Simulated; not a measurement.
# Cm8O16, a composed functional: a self-consistent calculation at fixed positions

Program: an electronic-structure code (development build), plane waves with its own PAW datasets. The cell is disordered. It was generated, and needn't be a real material.

## Input

Lengths are in Å, energies in eV and positions fractional. Keys for the starting density, mixing and convergence are left out.

```yaml
crystal:
  lattice:
    - [6.759234, -1.187934, -1.242778]
    - [0.126919, 6.689238, -0.648481]
    - [-0.44565, 2.278993, 7.158416]
  atoms:
    - { symbol: Cm, position: [0.079836, 0.933935, 0.970958] }
    - { symbol: Cm, position: [0.914252, 0.425679, 0.875504] }
    - { symbol: Cm, position: [0.220554, 0.112503, 0.339395] }
    - { symbol: Cm, position: [0.224496, 0.766453, 0.681361] }
    - { symbol: Cm, position: [0.601695, 0.564537, 0.309557] }
    - { symbol: Cm, position: [0.610114, 0.051983, 0.785984] }
    - { symbol: Cm, position: [0.926283, 0.188218, 0.558907] }
    - { symbol: Cm, position: [0.338428, 0.330938, 0.858814] }
    - { symbol: O, position: [0.760916, 0.730344, 0.874009] }
    - { symbol: O, position: [0.369175, 0.690128, 0.444312] }
    - { symbol: O, position: [0.033525, 0.731537, 0.267423] }
    - { symbol: O, position: [0.502367, 0.237581, 0.197155] }
    - { symbol: O, position: [0.66837, 0.639163, 0.631393] }
    - { symbol: O, position: [0.882065, 0.816675, 0.680024] }
    - { symbol: O, position: [0.844824, 0.58203, 0.120652] }
    - { symbol: O, position: [0.20183, 0.548462, 0.280377] }
    - { symbol: O, position: [0.574056, 0.904859, 0.104997] }
    - { symbol: O, position: [0.188674, 0.46204, 0.517208] }
    - { symbol: O, position: [0.725913, 0.009282, 0.303702] }
    - { symbol: O, position: [0.331515, 0.674379, 0.027176] }
    - { symbol: O, position: [0.414765, 0.338801, 0.556714] }
    - { symbol: O, position: [0.959563, 0.590322, 0.467921] }
    - { symbol: O, position: [0.569596, 0.014958, 0.456382] }
    - { symbol: O, position: [0.237803, 0.423638, 0.111771] }
kpoints:
  mp_grid: { grid: [3, 3, 3], shift: [0.5, 0.0, 0.5] }
magnetization:
  spin_polarized: false
scf:
  occupations: { method: fermi_dirac }
  lower_state_search: "off"
hamiltonian:
  pseudopotentials: { kind: paw }
  xc: { exchange: rpbe, correlation: pbe }
basis:
  ecutwfc: 420
```

## Result

- Free energy: -138770.5782 eV per cell, -5782.1074 eV per atom (its zero depends on the PAW datasets)
- Energy extrapolated to zero smearing: -138768.8180 eV per cell
- Valence electrons: 240
- k-points at the start of the run: 14
- Spin: not polarised

Electrons near each atom are the smooth valence density's integral over a sphere (radii in Å: Cm 1.40, O 0.95). The spheres may overlap, only waves up to 11 Å⁻¹ are summed, and the values aren't ionic charges.

| Atom | Electrons |
|---|---|
| Cm 1 | 15.63 |
| Cm 2 | 15.58 |
| Cm 3 | 15.56 |
| Cm 4 | 15.66 |
| Cm 5 | 15.35 |
| Cm 6 | 15.62 |
| Cm 7 | 15.63 |
| Cm 8 | 15.64 |
| O 9 | 5.49 |
| O 10 | 5.45 |
| O 11 | 5.44 |
| O 12 | 5.49 |
| O 13 | 5.42 |
| O 14 | 5.52 |
| O 15 | 5.45 |
| O 16 | 5.42 |
| O 17 | 5.41 |
| O 18 | 5.50 |
| O 19 | 5.35 |
| O 20 | 5.51 |
| O 21 | 5.53 |
| O 22 | 5.51 |
| O 23 | 5.45 |
| O 24 | 5.57 |

Long-wave Fourier components of the smooth valence density, as the integral over the cell of the density times exp(-iG·r), in electrons:

| h k l | d, Å | Re | Im |
|---|---|---|---|
| 0 0 1 | 7.110 | -8.08 | 11.0 |
| 1 0 0 | 6.677 | 5.41 | -15.4 |
| 0 1 0 | 6.553 | -6.79 | 4.30 |
| 1 0 -1 | 5.650 | 10.4 | -12.6 |
| 0 1 1 | 5.319 | 3.13 | 12.6 |
| 1 -1 0 | 4.878 | 3.51 | -0.04 |
| 1 -1 -1 | 4.811 | 8.71 | 3.72 |
| 1 1 0 | 4.498 | -8.15 | 13.2 |
| 0 1 -1 | 4.437 | -4.15 | -5.32 |
| 1 0 1 | 4.340 | -3.90 | 10.8 |
| 1 1 -1 | 3.892 | 0.39 | 4.79 |
| 1 1 1 | 3.717 | -17.6 | 8.17 |
| 0 0 2 | 3.555 | -6.82 | 19.2 |
| 1 0 -2 | 3.541 | 18.1 | -6.73 |

This state isn't known to be the ground state. Spin polarisation was switched off, and a magnetic state may lie much lower.
